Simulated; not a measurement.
# NaRb2F6Ga, PBE: a self-consistent calculation at fixed positions

Program: an electronic-structure code (development build), plane waves with its own PAW datasets. The cell is a known structure type with other elements put in, then strained and with its atoms displaced. It was generated, and needn't be a real material.

## Input

Lengths are in Å, energies in eV and positions fractional. Keys for the starting density, mixing and convergence are left out.

```yaml
crystal:
  lattice:
    - [3.097303, 5.380385, 0.000573]
    - [-3.10251, 5.383391, -0.002469]
    - [0.002476, -0.000891, 5.049481]
  atoms:
    - { symbol: Na, position: [0.017577, 0.970013, 0.494079] }
    - { symbol: Rb, position: [0.302928, 0.313559, 0.254933] }
    - { symbol: Rb, position: [0.633245, 0.652307, 0.725273] }
    - { symbol: F, position: [0.13582, 0.139987, 0.76647] }
    - { symbol: F, position: [0.69193, 0.158527, 0.728452] }
    - { symbol: F, position: [0.172727, 0.691135, 0.761306] }
    - { symbol: F, position: [0.304919, 0.838119, 0.230441] }
    - { symbol: F, position: [0.864946, 0.866031, 0.229431] }
    - { symbol: F, position: [0.830447, 0.302849, 0.252598] }
    - { symbol: Ga, position: [0.006154, 0.995203, 0.979378] }
kpoints:
  mp_grid: { grid: [4, 4, 4], shift: [0.5, 0.0, 0.5] }
magnetization:
  spin_polarized: false
scf:
  occupations: { method: fermi_dirac }
  lower_state_search: "off"
hamiltonian:
  pseudopotentials: { kind: paw }
  xc: pbe
basis:
  ecutwfc: 420
```

## Result

- Free energy: -16663.5479 eV per cell, -1666.3548 eV per atom (its zero depends on the PAW datasets)
- Energy extrapolated to zero smearing: -16663.5479 eV per cell
- Valence electrons: 82
- k-points at the start of the run: 32
- Spin: not polarised

Electrons near each atom are the smooth valence density's integral over a sphere (radii in Å: Na 1.40, Rb 1.40, F 0.96, Ga 1.40). The spheres may overlap, only waves up to 11 Å⁻¹ are summed, and the values aren't ionic charges.

| Atom | Electrons |
|---|---|
| Na 1 | 9.40 |
| Rb 2 | 7.44 |
| Rb 3 | 7.45 |
| F 4 | 6.74 |
| F 5 | 6.68 |
| F 6 | 6.72 |
| F 7 | 6.71 |
| F 8 | 6.73 |
| F 9 | 6.68 |
| Ga 10 | 12.64 |

Long-wave Fourier components of the smooth valence density, as its integral over the cell times exp(-iG·r), in electrons:

| h k l | d, Å | Re | Im |
|---|---|---|---|
| 1 1 0 | 5.382 | 27.5 | -1.26 |
| 0 1 0 | 5.375 | 23.5 | 0.92 |
| 1 0 0 | 5.370 | 22.6 | -2.71 |
| 0 0 1 | 5.050 | 3.56 | 0.96 |
| 1 1 -1 | 3.683 | 0.99 | -3.83 |
| 0 1 -1 | 3.682 | 4.95 | 0.56 |
| 1 1 1 | 3.682 | 4.54 | 2.53 |
| 1 0 1 | 3.680 | 3.87 | -2.88 |
| 0 1 1 | 3.678 | 2.73 | 0.16 |
| 1 0 -1 | 3.677 | 4.52 | -0.83 |
| 1 2 0 | 3.107 | 14.9 | 5.95 |
| 2 1 0 | 3.104 | 14.3 | 3.48 |
| 1 -1 0 | 3.100 | 13.3 | -1.30 |
| 2 2 0 | 2.691 | -2.03 | -0.87 |

This state isn't known to be the ground state.
